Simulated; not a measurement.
# CrF6Mg, r2SCAN with spin-orbit coupling: a self-consistent calculation at fixed positions

Program: an electronic-structure code (development build), plane waves with its own PAW datasets. The cell is strained, with displaced atoms. It was generated, and needn't be a real material.

## Input

Lengths are in Å, energies in eV and positions fractional. Keys for the starting density, mixing and convergence are left out.

```yaml
crystal:
  lattice:
    - [5.225613, 0.042539, 0.103579]
    - [-2.575966, 4.365068, 0.016273]
    - [0.064573, -2.856591, 3.936815]
  atoms:
    - { symbol: Cr, position: [0.999212, 0.996114, 0.01278], spin: 3, spin_axis: [0.99977, 0.00814, 0.01982] }
    - { symbol: F, position: [0.24176, 0.876159, 0.742009] }
    - { symbol: F, position: [0.848859, 0.112946, 0.739936] }
    - { symbol: F, position: [0.661471, 0.532758, 0.762274] }
    - { symbol: F, position: [0.776961, 0.09729, 0.202115] }
    - { symbol: F, position: [0.122292, 0.885459, 0.234147] }
    - { symbol: F, position: [0.360448, 0.45471, 0.207538] }
    - { symbol: Mg, position: [0.517031, 0.997507, 0.507392] }
kpoints:
  mp_grid: { grid: [4, 5, 5], shift: [0.5, 0.0, 0.5] }
magnetization:
  noncollinear: true
  spin_orbit: true
scf:
  occupations: { method: fermi_dirac }
hamiltonian:
  pseudopotentials: { kind: paw_fr }
  xc: r2scan
basis:
  ecutwfc: 500
```

## Result

- Free energy: -10172.6549 eV per cell, -1271.5819 eV per atom (its zero depends on the PAW datasets)
- Energy extrapolated to zero smearing: -10172.6479 eV per cell
- Valence electrons: 66
- k-points at the start of the run: 100
- Spin: spinor wavefunctions
- Total spin moment of the cell: about (2.0, 0.0, 0.0) μB

Electrons near each atom are the smooth valence density's integral over a sphere (radii in Å: Cr 1.40, F 0.96, Mg 1.40). The spheres may overlap, only waves up to 11 Å⁻¹ are summed, and the values aren't ionic charges. The spin moments are the program's own, under a smooth weight round each atom that overlaps its neighbours', so an atom can show some of a neighbour's spin and they needn't add up to the total.

| Atom | Electrons | Spin moment (x, y, z), μB |
|---|---|---|
| Cr 1 | 16.25 | 1.74, 0.01, 0.03 |
| F 2 | 6.80 | 0.09, 0.00, 0.00 |
| F 3 | 6.82 | 0.08, 0.00, 0.00 |
| F 4 | 6.80 | 0.18, 0.00, 0.00 |
| F 5 | 6.90 | 0.29, 0.00, 0.01 |
| F 6 | 6.81 | 0.26, 0.00, 0.01 |
| F 7 | 6.78 | 0.16, 0.00, 0.00 |
| Mg 8 | 10.29 | 0.01, 0.00, 0.00 |

Long-wave Fourier components of the smooth valence density, as its integral over the cell times exp(-iG·r), in electrons:

| h k l | d, Å | Re | Im |
|---|---|---|---|
| 1 0 0 | 4.300 | 5.13 | 2.05 |
| 1 -1 0 | 4.148 | 5.48 | 0.71 |
| 0 1 -1 | 4.073 | 4.61 | 0.19 |
| 0 0 1 | 3.978 | 6.48 | 0.21 |
| 1 -1 1 | 3.604 | 23.7 | -4.21 |
| 0 1 0 | 3.588 | 24.0 | 0.72 |
| 1 0 -1 | 3.514 | 23.4 | 1.76 |
| 2 -1 0 | 2.611 | -0.89 | -1.28 |
| 1 1 -1 | 2.567 | 1.96 | 2.53 |
| 1 0 1 | 2.552 | 8.27 | -2.00 |
| 1 -2 1 | 2.534 | 2.81 | -3.35 |
| 1 -1 -1 | 2.457 | 11.1 | 3.80 |
| 0 1 -2 | 2.431 | 10.8 | 3.47 |
| 2 -1 1 | 2.226 | -18.0 | 0.28 |

This state isn't known to be the ground state.
